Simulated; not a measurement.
# MgGa15N16, r2SCAN: a self-consistent calculation at fixed positions

Program: an electronic-structure code (development build), plane waves with its own PAW datasets. The cell is a crystal's, with a point defect. It was generated, and needn't be a real material.

## Input

Lengths are in Å, energies in eV and positions fractional. Keys for the starting density, mixing and convergence are left out.

```yaml
crystal:
  lattice:
    - [6.45645192, 0.0, 0.0]
    - [-3.22822596, 5.59145138, 0.0]
    - [0.0, 0.0, 10.42716985]
  atoms:
    - { symbol: Mg, position: [0.166666667, 0.833333333, 0.0] }
    - { symbol: Ga, position: [0.166666667, 0.833333333, 0.5] }
    - { symbol: Ga, position: [0.166666667, 0.333333333, 0.0] }
    - { symbol: Ga, position: [0.166666667, 0.333333333, 0.5] }
    - { symbol: Ga, position: [0.666666667, 0.833333333, 0.0] }
    - { symbol: Ga, position: [0.666666667, 0.833333333, 0.5] }
    - { symbol: Ga, position: [0.666666667, 0.333333333, 0.0] }
    - { symbol: Ga, position: [0.666666667, 0.333333333, 0.5] }
    - { symbol: Ga, position: [0.333333333, 0.666666667, 0.25] }
    - { symbol: Ga, position: [0.333333333, 0.666666667, 0.75] }
    - { symbol: Ga, position: [0.333333333, 0.166666667, 0.25] }
    - { symbol: Ga, position: [0.333333333, 0.166666667, 0.75] }
    - { symbol: Ga, position: [0.833333333, 0.666666667, 0.25] }
    - { symbol: Ga, position: [0.833333333, 0.666666667, 0.75] }
    - { symbol: Ga, position: [0.833333333, 0.166666667, 0.25] }
    - { symbol: Ga, position: [0.833333333, 0.166666667, 0.75] }
    - { symbol: "N", position: [0.166666667, 0.833333333, 0.1895], spin: 0.25 }
    - { symbol: "N", position: [0.166666667, 0.833333333, 0.6895] }
    - { symbol: "N", position: [0.166666667, 0.333333333, 0.1895] }
    - { symbol: "N", position: [0.166666667, 0.333333333, 0.6895] }
    - { symbol: "N", position: [0.666666667, 0.833333333, 0.1895] }
    - { symbol: "N", position: [0.666666667, 0.833333333, 0.6895] }
    - { symbol: "N", position: [0.666666667, 0.333333333, 0.1895] }
    - { symbol: "N", position: [0.666666667, 0.333333333, 0.6895] }
    - { symbol: "N", position: [0.333333333, 0.666666667, 0.4395] }
    - { symbol: "N", position: [0.333333333, 0.666666667, 0.9395], spin: 0.25 }
    - { symbol: "N", position: [0.333333333, 0.166666667, 0.4395] }
    - { symbol: "N", position: [0.333333333, 0.166666667, 0.9395], spin: 0.25 }
    - { symbol: "N", position: [0.833333333, 0.666666667, 0.4395] }
    - { symbol: "N", position: [0.833333333, 0.666666667, 0.9395], spin: 0.25 }
    - { symbol: "N", position: [0.833333333, 0.166666667, 0.4395] }
    - { symbol: "N", position: [0.833333333, 0.166666667, 0.9395] }
kpoints:
  mp_grid: { grid: [3, 3, 2], shift: [0.0, 0.0, 0.0] }
magnetization:
  spin_polarized: true
scf:
  occupations: { method: gaussian, width: 0.0635 }
hamiltonian:
  pseudopotentials: { kind: paw }
  xc: r2scan
basis:
  ecutwfc: 500
```

## Result

- Free energy: -64956.5942 eV per cell, -2029.8936 eV per atom (its zero depends on the PAW datasets)
- Energy extrapolated to zero smearing: -64956.5882 eV per cell
- Valence electrons: 285
- k-points at the start of the run: 6
- Spin: collinear

Electrons near each atom are the smooth valence density's integral over a sphere (radii in Å: Mg 1.40, Ga 1.40, N 1.02). The spheres may overlap, only waves up to 11 Å⁻¹ are summed, and the values aren't ionic charges. The spin moments are the program's own, from other spheres that don't overlap.

| Atom | Electrons | Spin moment, μB |
|---|---|---|
| Mg 1 | 10.12 | 0.01 |
| Ga 2 | 12.79 | 0.00 |
| Ga 3 | 12.80 | 0.00 |
| Ga 4 | 12.80 | 0.00 |
| Ga 5 | 12.80 | 0.00 |
| Ga 6 | 12.80 | 0.00 |
| Ga 7 | 12.80 | 0.00 |
| Ga 8 | 12.80 | 0.00 |
| Ga 9 | 12.80 | 0.00 |
| Ga 10 | 12.80 | 0.00 |
| Ga 11 | 12.80 | 0.00 |
| Ga 12 | 12.80 | 0.00 |
| Ga 13 | 12.80 | 0.00 |
| Ga 14 | 12.80 | 0.00 |
| Ga 15 | 12.81 | 0.00 |
| Ga 16 | 12.81 | 0.00 |
| N 17 | 4.99 | 0.02 |
| N 18 | 4.99 | 0.03 |
| N 19 | 5.00 | 0.01 |
| N 20 | 5.00 | 0.01 |
| N 21 | 5.00 | 0.01 |
| N 22 | 5.00 | 0.01 |
| N 23 | 5.00 | 0.01 |
| N 24 | 5.00 | 0.01 |
| N 25 | 5.00 | 0.00 |
| N 26 | 4.97 | 0.14 |
| N 27 | 5.00 | 0.00 |
| N 28 | 4.97 | 0.14 |
| N 29 | 5.00 | 0.00 |
| N 30 | 4.97 | 0.14 |
| N 31 | 5.00 | 0.00 |
| N 32 | 4.99 | 0.03 |

Long-wave Fourier components of the smooth valence density, as its integral over the cell times exp(-iG·r), in electrons:

| h k l | d, Å | Re | Im |
|---|---|---|---|
| 0 0 1 | 10.427 | -2.82 | -0.02 |
| 0 1 0 | 5.591 | -1.29 | -2.16 |
| 1 0 0 | 5.591 | -1.29 | 2.16 |
| 1 -1 0 | 5.591 | 1.29 | 2.16 |
| 0 0 2 | 5.214 | -2.50 | 0.04 |
| 0 1 1 | 4.928 | -1.21 | -2.15 |
| 0 1 -1 | 4.928 | -1.29 | -2.06 |
| 1 0 1 | 4.928 | -1.29 | 2.06 |
| 1 0 -1 | 4.928 | -1.21 | 2.15 |
| 1 -1 1 | 4.928 | 1.21 | 2.15 |
| 1 -1 -1 | 4.928 | 1.29 | 2.06 |
| 0 1 2 | 3.813 | -1.12 | -1.96 |
| 0 1 -2 | 3.813 | -1.13 | -1.87 |
| 1 0 2 | 3.813 | -1.13 | 1.87 |

This state isn't known to be the ground state.
